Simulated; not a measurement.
# In3La, a composed functional: a self-consistent calculation at fixed positions

Program: an electronic-structure code (development build), plane waves with its own PAW datasets. The cell is a known structure type with other elements put in, at an estimated volume. It was generated, and needn't be a real material.

## Input

Lengths are in Å, energies in eV and positions fractional. Keys for the starting density, mixing and convergence are left out.

```yaml
crystal:
  lattice:
    - [4.704817, 0.0, 0.0]
    - [0.0, 4.704817, 0.0]
    - [0.0, 0.0, 4.704817]
  atoms:
    - { symbol: In, position: [0.0, 0.5, 0.5] }
    - { symbol: In, position: [0.5, 0.0, 0.5] }
    - { symbol: In, position: [0.5, 0.5, 0.0] }
    - { symbol: La, position: [0.0, 0.0, 0.0] }
kpoints:
  mp_grid: { grid: [2, 2, 2], shift: [0, 0, 0] }
magnetization:
  spin_polarized: false
scf:
  occupations: { method: fermi_dirac, width: 0.0432 }
hamiltonian:
  pseudopotentials: { kind: paw }
  xc: { exchange: pbesol, correlation: pbesol, exx: { coeff: 0.322 } }
basis:
  ecutwfc: 420
```

## Result

The hybrid ran on the mesh above. Its free energy and density were then corrected to a 4×4×4 mesh, by adding the change that a PBEsol run showed between the two meshes.

- Free energy: -22867.5810 eV per cell, -5716.8952 eV per atom (its zero depends on the PAW datasets)
- Valence electrons: 50
- k-points at the start of the run: 4
- Spin: not polarised

Electrons near each atom are the smooth valence density's integral over a sphere (radii in Å: In 1.40, La 1.40). The spheres may overlap, only waves up to 11 Å⁻¹ are summed, and the values aren't ionic charges.

| Atom | Electrons |
|---|---|
| In 1 | 11.46 |
| In 2 | 11.46 |
| In 3 | 11.46 |
| La 4 | 8.23 |

Long-wave Fourier components of the smooth valence density, as its integral over the cell times exp(-iG·r), in electrons:

| h k l | d, Å | Re | Im |
|---|---|---|---|
| 0 0 1 | 4.705 | -3.17 | 0.00 |
| 0 1 0 | 4.705 | -3.17 | 0.00 |
| 1 0 0 | 4.705 | -3.17 | 0.00 |
| 0 1 1 | 3.327 | -3.65 | 0.00 |
| 0 1 -1 | 3.327 | -3.65 | 0.00 |
| 1 0 1 | 3.327 | -3.65 | 0.00 |
| 1 0 -1 | 3.327 | -3.65 | 0.00 |
| 1 1 0 | 3.327 | -3.65 | 0.00 |
| 1 -1 0 | 3.327 | -3.65 | 0.00 |
| 1 1 1 | 2.716 | 23.8 | 0.00 |
| 1 1 -1 | 2.716 | 23.8 | 0.00 |
| 1 -1 1 | 2.716 | 23.8 | 0.00 |
| 1 -1 -1 | 2.716 | 23.8 | 0.00 |
| 0 0 2 | 2.352 | 19.9 | 0.00 |

This state isn't known to be the ground state.
